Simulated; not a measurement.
# Ge2Cd2Pt4, r2SCAN: a self-consistent calculation at fixed positions

Program: an electronic-structure code (development build), plane waves with its own PAW datasets. The cell is a known structure type with other elements put in, then strained and with its atoms displaced. It was generated, and needn't be a real material.

## Input

Lengths are in Å, energies in eV and positions fractional. Keys for the starting density, mixing and convergence are left out.

```yaml
crystal:
  lattice:
    - [-0.021305, 5.82327, -0.007342]
    - [5.672992, -0.021305, -0.042661]
    - [2.865861, 2.90787, -5.472328]
  atoms:
    - { symbol: Ge, position: [0.499944, 0.499766, 0.003504] }
    - { symbol: Ge, position: [0.25643, 0.749189, 0.502661] }
    - { symbol: Cd, position: [0.991823, 0.995679, 0.005034] }
    - { symbol: Cd, position: [0.76037, 0.258441, 0.49058] }
    - { symbol: Pt, position: [0.374582, 0.397311, 0.763648] }
    - { symbol: Pt, position: [0.598011, 0.127517, 0.249699] }
    - { symbol: Pt, position: [0.860396, 0.838697, 0.76399] }
    - { symbol: Pt, position: [0.168669, 0.628973, 0.245432] }
kpoints:
  mp_grid: { grid: [4, 4, 4], shift: [0.0, 0.5, 0.5] }
magnetization:
  spin_polarized: false
scf:
  occupations: { method: fermi_dirac }
  lower_state_search: "off"
hamiltonian:
  pseudopotentials: { kind: paw }
  xc: r2scan
basis:
  ecutwfc: 500
```

## Result

- Free energy: -75288.2019 eV per cell, -9411.0252 eV per atom (its zero depends on the PAW datasets)
- Energy extrapolated to zero smearing: -75288.1507 eV per cell
- Valence electrons: 140
- k-points at the start of the run: 32
- Spin: not polarised

Electrons near each atom are the smooth valence density's integral over a sphere (radii in Å: Ge 1.40, Cd 1.40, Pt 1.40). The spheres may overlap, only waves up to 11 Å⁻¹ are summed, and the values aren't ionic charges.

| Atom | Electrons |
|---|---|
| Ge 1 | 13.67 |
| Ge 2 | 13.35 |
| Cd 3 | 19.00 |
| Cd 4 | 18.96 |
| Pt 5 | 17.14 |
| Pt 6 | 17.18 |
| Pt 7 | 17.16 |
| Pt 8 | 17.17 |

Long-wave Fourier components of the smooth valence density, as its integral over the cell times exp(-iG·r), in electrons:

| h k l | d, Å | Re | Im |
|---|---|---|---|
| 0 0 1 | 5.447 | 3.15 | -1.74 |
| 1 0 1 | 5.141 | 0.52 | -0.89 |
| 1 0 0 | 5.130 | -0.17 | 2.47 |
| 0 1 1 | 5.062 | 0.67 | 1.80 |
| 0 1 0 | 5.001 | 0.20 | -0.86 |
| 1 -1 0 | 4.078 | 0.40 | 2.02 |
| 1 1 1 | 4.048 | 0.07 | 0.40 |
| 1 -1 -1 | 3.279 | 49.5 | -46.3 |
| 1 1 2 | 3.269 | 45.6 | -46.6 |
| 1 -1 1 | 3.251 | 50.6 | 45.5 |
| 1 1 0 | 3.230 | 47.5 | 44.2 |
| 1 0 2 | 3.085 | 6.28 | 6.53 |
| 0 1 2 | 3.079 | 7.97 | -6.89 |
| 1 0 -1 | 3.078 | 6.55 | -6.07 |

This state isn't known to be the ground state.
